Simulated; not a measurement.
# Cs4Br12Cd4, r2SCAN: a self-consistent calculation at fixed positions

Program: an electronic-structure code (development build), plane waves with its own PAW datasets. The cell is a crystal's, with a point defect. It was generated, and needn't be a real material.

## Input

Lengths are in Å, energies in eV and positions fractional. Keys for the starting density, mixing and convergence are left out.

```yaml
crystal:
  lattice:
    - [7.783335, -0.069572, -0.06395]
    - [-4.006635, 7.101308, 6.812539]
    - [3.897202, -7.129408, 6.777031]
  atoms:
    - { symbol: Cs, position: [0.679888, 0.805551, 0.469846] }
    - { symbol: Cs, position: [0.660316, 0.26978, 0.956876] }
    - { symbol: Cs, position: [0.310463, 0.703543, 0.082319] }
    - { symbol: Cs, position: [0.3522, 0.222223, 0.542812] }
    - { symbol: Br, position: [0.177737, 0.059381, 0.225848] }
    - { symbol: Br, position: [0.137783, 0.514191, 0.708599] }
    - { symbol: Br, position: [0.362976, 0.475744, 0.278521] }
    - { symbol: Cd, position: [0.36143, 0.942446, 0.796994] }
    - { symbol: Br, position: [0.159552, 0.804668, 0.462434] }
    - { symbol: Br, position: [0.192124, 0.293568, 0.919847] }
    - { symbol: Br, position: [0.82732, 0.44639, 0.289872] }
    - { symbol: Br, position: [0.791511, 0.962344, 0.804655] }
    - { symbol: Br, position: [0.660341, 0.030727, 0.204333] }
    - { symbol: Br, position: [0.649674, 0.539697, 0.713665] }
    - { symbol: Br, position: [0.828658, 0.707436, 0.076464] }
    - { symbol: Br, position: [0.818826, 0.180377, 0.532358] }
    - { symbol: Cd, position: [0.995297, 0.996251, 0.991684] }
    - { symbol: Cd, position: [0.007633, 0.50185, 0.504591] }
    - { symbol: Cd, position: [0.990049, 0.262319, 0.259396] }
    - { symbol: Br, position: [0.960296, 0.727306, 0.747613] }
kpoints:
  mp_grid: { grid: [3, 2, 2], shift: [0.0, 0.5, 0.5] }
magnetization:
  spin_polarized: false
scf:
  occupations: { method: fermi_dirac, width: 0.0317 }
  lower_state_search: "off"
hamiltonian:
  pseudopotentials: { kind: paw }
  xc: r2scan
basis:
  ecutwfc: 500
```

## Result

- Free energy: -89352.7705 eV per cell, -4467.6385 eV per atom (its zero depends on the PAW datasets)
- Energy extrapolated to zero smearing: -89352.7516 eV per cell
- Valence electrons: 200
- k-points at the start of the run: 6
- Spin: not polarised

Electrons near each atom are the smooth valence density's integral over a sphere (radii in Å: Cs 1.40, Br 1.40, Cd 1.40). The spheres may overlap, only waves up to 11 Å⁻¹ are summed, and the values aren't ionic charges.

| Atom | Electrons |
|---|---|
| Cs 1 | 6.66 |
| Cs 2 | 6.67 |
| Cs 3 | 6.67 |
| Cs 4 | 6.67 |
| Br 5 | 6.04 |
| Br 6 | 6.08 |
| Br 7 | 6.04 |
| Cd 8 | 18.54 |
| Br 9 | 6.05 |
| Br 10 | 6.03 |
| Br 11 | 6.08 |
| Br 12 | 6.04 |
| Br 13 | 6.06 |
| Br 14 | 5.99 |
| Br 15 | 6.04 |
| Br 16 | 6.07 |
| Cd 17 | 18.42 |
| Cd 18 | 18.44 |
| Cd 19 | 18.47 |
| Br 20 | 5.98 |

Long-wave Fourier components of the smooth valence density, as the integral over the cell of the density times exp(-iG·r), in electrons:

| h k l | d, Å | Re | Im |
|---|---|---|---|
| 0 0 1 | 9.825 | 1.34 | -0.78 |
| 0 1 0 | 9.783 | 11.2 | -8.56 |
| 0 1 -1 | 7.080 | 61.2 | -9.78 |
| 1 -1 1 | 6.871 | 55.6 | -9.82 |
| 1 -1 0 | 6.801 | -13.6 | 8.89 |
| 0 1 1 | 6.794 | 14.4 | 14.4 |
| 1 0 0 | 6.770 | 46.0 | -5.05 |
| 1 0 1 | 6.706 | 3.34 | -21.2 |
| 1 -2 1 | 4.937 | -7.33 | -1.94 |
| 0 0 2 | 4.912 | -0.73 | 8.12 |
| 1 -1 2 | 4.911 | 11.0 | -11.7 |
| 0 2 0 | 4.891 | 20.1 | 10.4 |
| 1 0 -1 | 4.873 | -12.6 | 16.7 |
| 1 -2 0 | 4.861 | -0.45 | -2.76 |

This state isn't known to be the ground state.
